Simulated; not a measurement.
# Lu2S4Rb2, r2SCAN: a self-consistent calculation at fixed positions

Program: an electronic-structure code (development build), plane waves with its own PAW datasets. The cell is strained, with displaced atoms. It was generated, and needn't be a real material.

## Input

Lengths are in Å, energies in eV and positions fractional. Keys for the starting density, mixing and convergence are left out.

```yaml
crystal:
  lattice:
    - [5.904536, 3.413931, -0.08474]
    - [-2.094244, 3.632283, -0.020073]
    - [0.001358, -2.46495, 7.621264]
  atoms:
    - { symbol: Lu, position: [0.276094, 0.694375, 0.483527] }
    - { symbol: Lu, position: [0.750648, 0.29944, 0.529759] }
    - { symbol: S, position: [0.12393, 0.332812, 0.677793] }
    - { symbol: S, position: [0.62082, 0.812863, 0.680181] }
    - { symbol: S, position: [0.392463, 0.078532, 0.311885] }
    - { symbol: S, position: [0.897433, 0.643483, 0.314948] }
    - { symbol: Rb, position: [0.01206, 0.991354, 0.998359] }
    - { symbol: Rb, position: [0.50537, 0.543702, 0.00559] }
kpoints:
  mp_grid: { grid: [3, 5, 3], shift: [0.0, 0.0, 0.0] }
magnetization:
  spin_polarized: false
scf:
  occupations: { method: fermi_dirac }
  lower_state_search: "off"
hamiltonian:
  pseudopotentials: { kind: paw }
  xc: r2scan
basis:
  ecutwfc: 500
```

## Result

- Free energy: -39682.4908 eV per cell, -4960.3114 eV per atom (its zero depends on the PAW datasets)
- Energy extrapolated to zero smearing: -39682.4908 eV per cell
- Valence electrons: 92
- k-points at the start of the run: 23
- Spin: not polarised

Electrons near each atom are the smooth valence density's integral over a sphere (radii in Å: Lu 1.40, S 1.32, Rb 1.40). The spheres may overlap, only waves up to 11 Å⁻¹ are summed, and the values aren't ionic charges.

| Atom | Electrons |
|---|---|
| Lu 1 | 22.82 |
| Lu 2 | 22.85 |
| S 3 | 5.40 |
| S 4 | 5.54 |
| S 5 | 5.46 |
| S 6 | 5.35 |
| Rb 7 | 7.48 |
| Rb 8 | 7.49 |

Long-wave Fourier components of the smooth valence density, as its integral over the cell times exp(-iG·r), in electrons:

| h k l | d, Å | Re | Im |
|---|---|---|---|
| 0 0 1 | 7.595 | -39.2 | 1.44 |
| 1 0 0 | 6.720 | -3.47 | -0.22 |
| 1 0 -1 | 5.526 | 9.51 | -0.79 |
| 1 0 1 | 4.652 | -2.79 | 0.28 |
| 0 1 -1 | 4.052 | 6.39 | 2.88 |
| 0 1 0 | 4.031 | -12.0 | 3.07 |
| 0 0 2 | 3.797 | 37.3 | -3.81 |
| 1 0 -2 | 3.580 | -13.5 | -0.68 |
| 1 1 -1 | 3.542 | -24.1 | -0.12 |
| 1 -1 0 | 3.529 | -23.4 | 4.00 |
| 1 -1 1 | 3.402 | 32.7 | -1.81 |
| 1 1 0 | 3.389 | 32.2 | -5.88 |
| 2 0 0 | 3.360 | -24.0 | 4.75 |
| 2 0 -1 | 3.289 | 31.4 | -3.66 |

This state isn't known to be the ground state.
